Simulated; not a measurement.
# BaVF6, r2SCAN +U: a self-consistent calculation at fixed positions

Program: an electronic-structure code (development build), plane waves with its own PAW datasets. The cell is a known structure type with other elements put in, at an estimated volume. It was generated, and needn't be a real material.

## Input

Lengths are in Å, energies in eV and positions fractional. Keys for the starting density, mixing and convergence are left out.

```yaml
crystal:
  lattice:
    - [5.34845316, 0.0, 0.0]
    - [-2.67422658, 4.63189903, 0.0]
    - [0.0, -3.08792932, 4.81405202]
  atoms:
    - { symbol: Ba, position: [0.5, 0.0, 0.5] }
    - { symbol: V, position: [0.0, 0.0, 0.0] }
    - { symbol: F, position: [0.399, 0.214, 0.24] }
    - { symbol: F, position: [0.026, 0.425, 0.24] }
    - { symbol: F, position: [0.815, 0.841, 0.24] }
    - { symbol: F, position: [0.601, 0.786, 0.76] }
    - { symbol: F, position: [0.974, 0.575, 0.76] }
    - { symbol: F, position: [0.185, 0.159, 0.76] }
kpoints:
  mp_grid: { grid: [4, 5, 4], shift: [0.5, 0.0, 0.0] }
magnetization:
  spin_polarized: true
scf:
  occupations: { method: cold, width: 0.1638 }
hamiltonian:
  pseudopotentials: { kind: paw }
  xc: r2scan
  hubbard:
    projectors: all-electron-ortho-atomic
    sites: [{ species: V, l: d, u_eff: 1.21 }]
basis:
  ecutwfc: 500
```

## Result

- Free energy: -13749.0029 eV per cell, -1718.6254 eV per atom (its zero depends on the PAW datasets)
- Energy extrapolated to zero smearing: -13749.0029 eV per cell
- Valence electrons: 65
- k-points at the start of the run: 40
- Spin: collinear
- Total spin moment of the cell: about 1.0 μB

Electrons near each atom are the smooth valence density's integral over a sphere (radii in Å: Ba 1.40, V 1.40, F 0.96). The spheres may overlap, only waves up to 11 Å⁻¹ are summed, and the values aren't ionic charges. The spin moments are the program's own, from other spheres that don't overlap.

| Atom | Electrons | Spin moment, μB |
|---|---|---|
| Ba 1 | 7.44 | 0.00 |
| V 2 | 12.56 | 0.86 |
| F 3 | 6.72 | -0.01 |
| F 4 | 6.71 | -0.01 |
| F 5 | 6.72 | 0.01 |
| F 6 | 6.72 | -0.01 |
| F 7 | 6.71 | -0.01 |
| F 8 | 6.72 | 0.01 |

Eigenvalues of the Hubbard occupation matrices (spin up; spin down):

- V 2 3d: 0.17 0.19 0.29 0.31 0.99; 0.11 0.14 0.15 0.26 0.26

Long-wave Fourier components of the smooth valence density, as its integral over the cell times exp(-iG·r), in electrons:

| h k l | d, Å | Re | Im |
|---|---|---|---|
| 0 0 1 | 4.814 | 6.41 | 0.00 |
| 0 1 -1 | 4.411 | 11.4 | 0.00 |
| 1 0 0 | 4.411 | 11.4 | 0.00 |
| 1 -1 0 | 4.411 | 11.4 | 0.00 |
| 1 0 -1 | 3.899 | 12.8 | 0.00 |
| 1 -1 1 | 3.899 | 12.8 | 0.00 |
| 0 1 0 | 3.899 | 12.9 | 0.00 |
| 0 1 -2 | 2.848 | 13.0 | 0.00 |
| 1 0 1 | 2.848 | 13.1 | 0.00 |
| 1 -1 -1 | 2.848 | 13.0 | 0.00 |
| 1 1 -1 | 2.674 | -3.42 | 0.00 |
| 1 -2 1 | 2.674 | -3.42 | 0.00 |
| 2 -1 0 | 2.674 | -3.45 | 0.00 |
| 1 0 -2 | 2.451 | -1.14 | 0.00 |

This state isn't known to be the ground state.
